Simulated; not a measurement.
# Ga2CaAl2, r2SCAN: a self-consistent calculation at fixed positions

Program: an electronic-structure code (development build), plane waves with its own PAW datasets. The cell matches entry 8104451 of the Crystallography Open Database, at 0.984 times its volume per atom.

## Input

Lengths are in Å, energies in eV and positions fractional. Keys for the starting density, mixing and convergence are left out.

```yaml
crystal:
  lattice:
    - [0.0, 4.25455, 0.0]
    - [4.25455, 0.0, 0.0]
    - [2.127275, 2.127275, -5.47731]
  atoms:
    - { symbol: Ga, position: [0.38767, 0.38767, 0.22466] }
    - { symbol: Ga, position: [0.61233, 0.61233, 0.77534] }
    - { symbol: Ca, position: [0.0, 0.0, 0.0] }
    - { symbol: Al, position: [0.75, 0.25, 0.5] }
    - { symbol: Al, position: [0.25, 0.75, 0.5] }
kpoints:
  mp_grid: { grid: [5, 5, 4], shift: [0.0, 0.0, 0.5] }
magnetization:
  spin_polarized: false
scf:
  occupations: { method: fermi_dirac }
  lower_state_search: "off"
hamiltonian:
  pseudopotentials: { kind: paw }
  xc: r2scan
basis:
  ecutwfc: 500
```

## Result

- Free energy: -10485.1144 eV per cell, -2097.0229 eV per atom (its zero depends on the PAW datasets)
- Energy extrapolated to zero smearing: -10485.0923 eV per cell
- Valence electrons: 42
- k-points at the start of the run: 30
- Spin: not polarised

Electrons near each atom are the smooth valence density's integral over a sphere (radii in Å: Ga 1.40, Ca 1.40, Al 1.40). The spheres may overlap, only waves up to 11 Å⁻¹ are summed, and the values aren't ionic charges.

| Atom | Electrons |
|---|---|
| Ga 1 | 12.31 |
| Ga 2 | 12.31 |
| Ca 3 | 8.42 |
| Al 4 | 2.11 |
| Al 5 | 2.11 |

Long-wave Fourier components of the smooth valence density, as its integral over the cell times exp(-iG·r), in electrons:

| h k l | d, Å | Re | Im |
|---|---|---|---|
| 0 0 1 | 5.477 | 7.92 | 0.00 |
| 0 1 0 | 3.966 | -9.06 | 0.00 |
| 0 1 1 | 3.966 | -9.07 | 0.00 |
| 1 0 0 | 3.966 | -9.06 | 0.00 |
| 1 0 1 | 3.966 | -9.07 | 0.00 |
| 1 1 1 | 3.008 | 22.8 | 0.00 |
| 1 -1 0 | 3.008 | 22.8 | 0.00 |
| 0 1 2 | 2.771 | 14.3 | 0.00 |
| 0 1 -1 | 2.771 | 14.3 | 0.00 |
| 1 0 2 | 2.771 | 14.3 | 0.00 |
| 1 0 -1 | 2.771 | 14.3 | 0.00 |
| 0 0 2 | 2.739 | -10.8 | 0.00 |
| 1 1 0 | 2.637 | 8.04 | 0.00 |
| 1 1 2 | 2.637 | 8.04 | 0.00 |

This state isn't known to be the ground state.
